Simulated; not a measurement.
# La2Ti2S2O5, r2SCAN: a self-consistent calculation at fixed positions

Program: an electronic-structure code (development build), plane waves with its own PAW datasets. The cell is a known structure type with other elements put in, at an estimated volume. It was generated, and needn't be a real material.

## Input

Lengths are in Å, energies in eV and positions fractional. Keys for the starting density, mixing and convergence are left out.

```yaml
crystal:
  lattice:
    - [0.0, 3.884249, 0.0]
    - [3.884249, 0.0, 0.0]
    - [1.942125, 1.942125, -11.637611]
  atoms:
    - { symbol: La, position: [0.33419, 0.33419, 0.33162] }
    - { symbol: La, position: [0.66581, 0.66581, 0.66838] }
    - { symbol: Ti, position: [0.07759, 0.07759, 0.84482] }
    - { symbol: Ti, position: [0.92241, 0.92241, 0.15518] }
    - { symbol: S, position: [0.20314, 0.20314, 0.59372] }
    - { symbol: S, position: [0.79686, 0.79686, 0.40628] }
    - { symbol: O, position: [0.5969, 0.0969, 0.8062] }
    - { symbol: O, position: [0.0969, 0.5969, 0.8062] }
    - { symbol: O, position: [0.4031, 0.9031, 0.1938] }
    - { symbol: O, position: [0.9031, 0.4031, 0.1938] }
    - { symbol: O, position: [0.0, 0.0, 0.0] }
kpoints:
  mp_grid: { grid: [5, 5, 2], shift: [0.5, 0.5, 0.0] }
magnetization:
  spin_polarized: false
scf:
  occupations: { method: fermi_dirac, width: 0.0784 }
  lower_state_search: "off"
hamiltonian:
  pseudopotentials: { kind: paw }
  xc: r2scan
basis:
  ecutwfc: 500
```

## Result

- Free energy: -22214.6711 eV per cell, -2019.5156 eV per atom (its zero depends on the PAW datasets)
- Energy extrapolated to zero smearing: -22214.6710 eV per cell
- Valence electrons: 88
- k-points at the start of the run: 18
- Spin: not polarised

Electrons near each atom are the smooth valence density's integral over a sphere (radii in Å: La 1.40, Ti 1.40, S 1.32, O 0.95). The spheres may overlap, only waves up to 11 Å⁻¹ are summed, and the values aren't ionic charges.

| Atom | Electrons |
|---|---|
| La 1 | 8.25 |
| La 2 | 8.25 |
| Ti 3 | 11.70 |
| Ti 4 | 11.70 |
| S 5 | 5.51 |
| S 6 | 5.51 |
| O 7 | 5.75 |
| O 8 | 5.75 |
| O 9 | 5.75 |
| O 10 | 5.75 |
| O 11 | 5.77 |

Long-wave Fourier components of the smooth valence density, as its integral over the cell times exp(-iG·r), in electrons:

| h k l | d, Å | Re | Im |
|---|---|---|---|
| 0 0 1 | 11.638 | 7.46 | 0.00 |
| 0 0 2 | 5.819 | -23.4 | 0.00 |
| 0 0 3 | 3.879 | -16.1 | 0.00 |
| 0 1 0 | 3.831 | 16.3 | 0.00 |
| 0 1 1 | 3.831 | 16.3 | 0.00 |
| 1 0 0 | 3.831 | 16.3 | 0.00 |
| 1 0 1 | 3.831 | 16.3 | 0.00 |
| 0 1 -1 | 3.473 | 11.3 | 0.00 |
| 1 0 -1 | 3.473 | 11.3 | 0.00 |
| 0 1 2 | 3.473 | 11.3 | 0.00 |
| 1 0 2 | 3.473 | 11.3 | 0.00 |
| 0 1 3 | 2.982 | -4.71 | 0.00 |
| 0 1 -2 | 2.982 | -4.71 | 0.00 |
| 1 0 3 | 2.982 | -4.71 | 0.00 |

This state isn't known to be the ground state.
